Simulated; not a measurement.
# La2Zn8, a composed functional: a self-consistent calculation at fixed positions

Program: an electronic-structure code (development build), plane waves with its own PAW datasets. The cell is strained, with displaced atoms. It was generated, and needn't be a real material.

## Input

Lengths are in Å, energies in eV and positions fractional. Keys for the starting density, mixing and convergence are left out.

```yaml
crystal:
  lattice:
    - [3.274385, 5.046171, 0.041118]
    - [3.35992, -5.098759, -0.089468]
    - [0.046688, -0.077525, -6.079668]
  atoms:
    - { symbol: La, position: [0.725638, 0.278234, 0.730025] }
    - { symbol: La, position: [0.256735, 0.728162, 0.261929] }
    - { symbol: Zn, position: [0.155858, 0.847203, 0.739968] }
    - { symbol: Zn, position: [0.843768, 0.14995, 0.23881] }
    - { symbol: Zn, position: [0.398942, 0.614821, 0.753455] }
    - { symbol: Zn, position: [0.609734, 0.386069, 0.247718] }
    - { symbol: Zn, position: [0.219558, 0.209038, 0.003868] }
    - { symbol: Zn, position: [0.786668, 0.786533, 0.50003] }
    - { symbol: Zn, position: [0.780602, 0.799697, 0.983214] }
    - { symbol: Zn, position: [0.205575, 0.204346, 0.491891] }
kpoints:
  mp_grid: { grid: [3, 3, 3], shift: [0.0, 0.5, 0.5] }
magnetization:
  spin_polarized: false
scf:
  occupations: { method: fermi_dirac }
  lower_state_search: "off"
hamiltonian:
  pseudopotentials: { kind: paw }
  xc: { exchange: pbe, correlation: pbe }
basis:
  ecutwfc: 420
```

## Result

- Free energy: -39055.5957 eV per cell, -3905.5596 eV per atom (its zero depends on the PAW datasets)
- Energy extrapolated to zero smearing: -39055.4871 eV per cell
- Valence electrons: 118
- k-points at the start of the run: 14
- Spin: not polarised

Electrons near each atom are the smooth valence density's integral over a sphere (radii in Å: La 1.40, Zn 1.40). The spheres may overlap, only waves up to 11 Å⁻¹ are summed, and the values aren't ionic charges.

| Atom | Electrons |
|---|---|
| La 1 | 8.15 |
| La 2 | 8.14 |
| Zn 3 | 11.46 |
| Zn 4 | 11.45 |
| Zn 5 | 11.30 |
| Zn 6 | 11.29 |
| Zn 7 | 11.24 |
| Zn 8 | 11.30 |
| Zn 9 | 11.24 |
| Zn 10 | 11.28 |

Long-wave Fourier components of the smooth valence density, as its integral over the cell times exp(-iG·r), in electrons:

| h k l | d, Å | Re | Im |
|---|---|---|---|
| 0 0 1 | 6.078 | -1.26 | 0.29 |
| 0 1 0 | 5.593 | 5.31 | 0.19 |
| 1 0 0 | 5.511 | 2.96 | 0.52 |
| 1 -1 0 | 5.071 | 23.9 | -0.67 |
| 0 1 1 | 4.170 | -18.0 | -1.31 |
| 1 0 -1 | 4.086 | -15.8 | 1.53 |
| 1 0 1 | 4.079 | 13.2 | -0.40 |
| 0 1 -1 | 4.062 | 19.0 | -0.84 |
| 1 -1 -1 | 3.943 | -0.87 | 1.18 |
| 1 -1 1 | 3.846 | 2.85 | 2.86 |
| 1 1 0 | 3.317 | 13.5 | -0.41 |
| 0 0 2 | 3.039 | -7.81 | -0.29 |
| 1 -2 0 | 3.032 | 5.97 | 0.59 |
| 2 -1 0 | 2.993 | -0.25 | 0.19 |

This state isn't known to be the ground state.
